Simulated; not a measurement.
# AuLi2Sb, ωPBEh: a self-consistent calculation at fixed positions

Program: an electronic-structure code (development build), plane waves with its own PAW datasets. The cell is strained, with displaced atoms. It was generated, and needn't be a real material.

## Input

Lengths are in Å, energies in eV and positions fractional. Keys for the starting density, mixing and convergence are left out.

```yaml
crystal:
  lattice:
    - [-0.002044, 3.189365, 3.189501]
    - [3.187796, -0.006117, 3.193574]
    - [3.193171, 3.198812, -0.011491]
  atoms:
    - { symbol: Au, position: [0.713006, 0.767084, 0.754037] }
    - { symbol: Li, position: [0.645497, 0.498205, 0.471904] }
    - { symbol: Sb, position: [0.009625, 0.978392, 0.022028] }
    - { symbol: Li, position: [0.307337, 0.215027, 0.228237] }
kpoints:
  mp_grid: { grid: [3, 3, 3], shift: [0, 0, 0] }
magnetization:
  spin_polarized: false
scf:
  occupations: { method: fermi_dirac }
hamiltonian:
  pseudopotentials: { kind: paw }
  xc: wpbeh
basis:
  ecutwfc: 420
```

## Result

The hybrid ran on the mesh above. Its free energy and density were then corrected to a 5×5×5 mesh, by adding the change that a PBE run showed between the two meshes.

- Free energy: -20037.5769 eV per cell, -5009.3942 eV per atom (its zero depends on the PAW datasets)
- Valence electrons: 40
- k-points at the start of the run: 14
- Spin: not polarised

Electrons near each atom are the smooth valence density's integral over a sphere (radii in Å: Au 1.40, Li 1.40, Sb 1.40). The spheres may overlap, only waves up to 11 Å⁻¹ are summed, and the values aren't ionic charges.

| Atom | Electrons |
|---|---|
| Au 1 | 18.04 |
| Li 2 | 3.02 |
| Sb 3 | 13.34 |
| Li 4 | 2.86 |

Long-wave Fourier components of the smooth valence density, as the integral over the cell of the density times exp(-iG·r), in electrons:

| h k l | d, Å | Re | Im |
|---|---|---|---|
| 0 0 1 | 3.700 | 8.91 | 9.87 |
| 0 1 0 | 3.691 | 10.1 | 13.0 |
| 1 0 0 | 3.685 | 5.19 | 12.5 |
| 1 1 1 | 3.682 | 10.2 | -10.8 |
| 1 1 0 | 3.197 | -3.67 | -2.09 |
| 1 0 1 | 3.197 | -3.37 | -5.31 |
| 0 1 1 | 3.192 | -2.79 | 1.28 |
| 0 1 -1 | 2.266 | 18.1 | 0.96 |
| 1 0 -1 | 2.261 | 17.0 | 0.54 |
| 1 1 2 | 2.260 | 17.9 | -1.29 |
| 1 -1 0 | 2.257 | 16.8 | -0.58 |
| 1 2 1 | 2.256 | 17.8 | -0.27 |
| 2 1 1 | 2.255 | 15.9 | -0.15 |
| 1 1 -1 | 1.932 | 3.35 | 7.59 |

This state isn't known to be the ground state.
